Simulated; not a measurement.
# Br8K2Au2, a composed functional: a self-consistent calculation at fixed positions

Program: an electronic-structure code (development build), plane waves with its own PAW datasets. The cell is a known structure type with other elements put in, then strained and with its atoms displaced. It was generated, and needn't be a real material.

## Input

Lengths are in Å, energies in eV and positions fractional. Keys for the starting density, mixing and convergence are left out.

```yaml
crystal:
  lattice:
    - [-0.001554, 6.0315, 0.00086]
    - [1.385117, -3.015214, 6.233756]
    - [10.008729, -0.00257, 0.006991]
  atoms:
    - { symbol: Br, position: [0.334429, 0.993014, 0.156016] }
    - { symbol: Br, position: [0.834066, 0.024648, 0.348553] }
    - { symbol: Br, position: [0.668121, 0.998513, 0.862161] }
    - { symbol: Br, position: [0.182701, 0.043359, 0.642762] }
    - { symbol: K, position: [0.724725, 0.534061, 0.724907] }
    - { symbol: K, position: [0.290014, 0.50061, 0.228605] }
    - { symbol: Br, position: [0.120447, 0.367518, 0.928956] }
    - { symbol: Br, position: [0.302697, 0.618241, 0.597117] }
    - { symbol: Br, position: [0.866358, 0.65538, 0.055629] }
    - { symbol: Br, position: [0.739959, 0.356627, 0.393938] }
    - { symbol: Au, position: [0.971845, 0.047926, 0.988441] }
    - { symbol: Au, position: [0.479716, 0.012694, 0.524992] }
kpoints:
  mp_grid: { grid: [4, 3, 2], shift: [0.0, 0.0, 0.0] }
magnetization:
  spin_polarized: false
scf:
  occupations: { method: fermi_dirac }
  lower_state_search: "off"
hamiltonian:
  pseudopotentials: { kind: paw }
  xc:
    exchange: { pbe: { weight: 1.0, kappa: 0.75, mu: 0.2525 } }
    correlation: lyp
basis:
  ecutwfc: 420
```

## Result

- Free energy: -51858.9725 eV per cell, -4321.5810 eV per atom (its zero depends on the PAW datasets)
- Energy extrapolated to zero smearing: -51858.9465 eV per cell
- Valence electrons: 112
- k-points at the start of the run: 14
- Spin: not polarised

Electrons near each atom are the smooth valence density's integral over a sphere (radii in Å: Br 1.40, K 1.40, Au 1.40). The spheres may overlap, only waves up to 11 Å⁻¹ are summed, and the values aren't ionic charges.

| Atom | Electrons |
|---|---|
| Br 1 | 5.98 |
| Br 2 | 5.99 |
| Br 3 | 6.37 |
| Br 4 | 6.25 |
| K 5 | 7.80 |
| K 6 | 7.80 |
| Br 7 | 6.88 |
| Br 8 | 6.11 |
| Br 9 | 6.11 |
| Br 10 | 6.18 |
| Au 11 | 18.49 |
| Au 12 | 18.02 |

Long-wave Fourier components of the smooth valence density, as the integral over the cell of the density times exp(-iG·r), in electrons:

| h k l | d, Å | Re | Im |
|---|---|---|---|
| 0 0 1 | 9.769 | 1.49 | 3.63 |
| 0 1 0 | 6.233 | 25.4 | -6.79 |
| 0 1 1 | 5.865 | -2.28 | 1.15 |
| 1 0 0 | 5.430 | 1.85 | 1.25 |
| 1 -1 0 | 5.429 | -1.93 | 6.72 |
| 1 -1 -1 | 4.950 | 23.9 | 9.41 |
| 1 0 1 | 4.948 | 28.2 | 2.70 |
| 0 0 2 | 4.885 | 21.4 | -5.60 |
| 0 1 -1 | 4.803 | 1.22 | -3.58 |
| 1 0 -1 | 4.567 | 35.9 | 4.85 |
| 1 -1 1 | 4.564 | 31.5 | 12.3 |
| 0 1 2 | 4.329 | 41.1 | -4.21 |
| 1 -1 -2 | 3.816 | 10.1 | 1.59 |
| 1 0 2 | 3.815 | -11.4 | 10.1 |

This state isn't known to be the ground state.
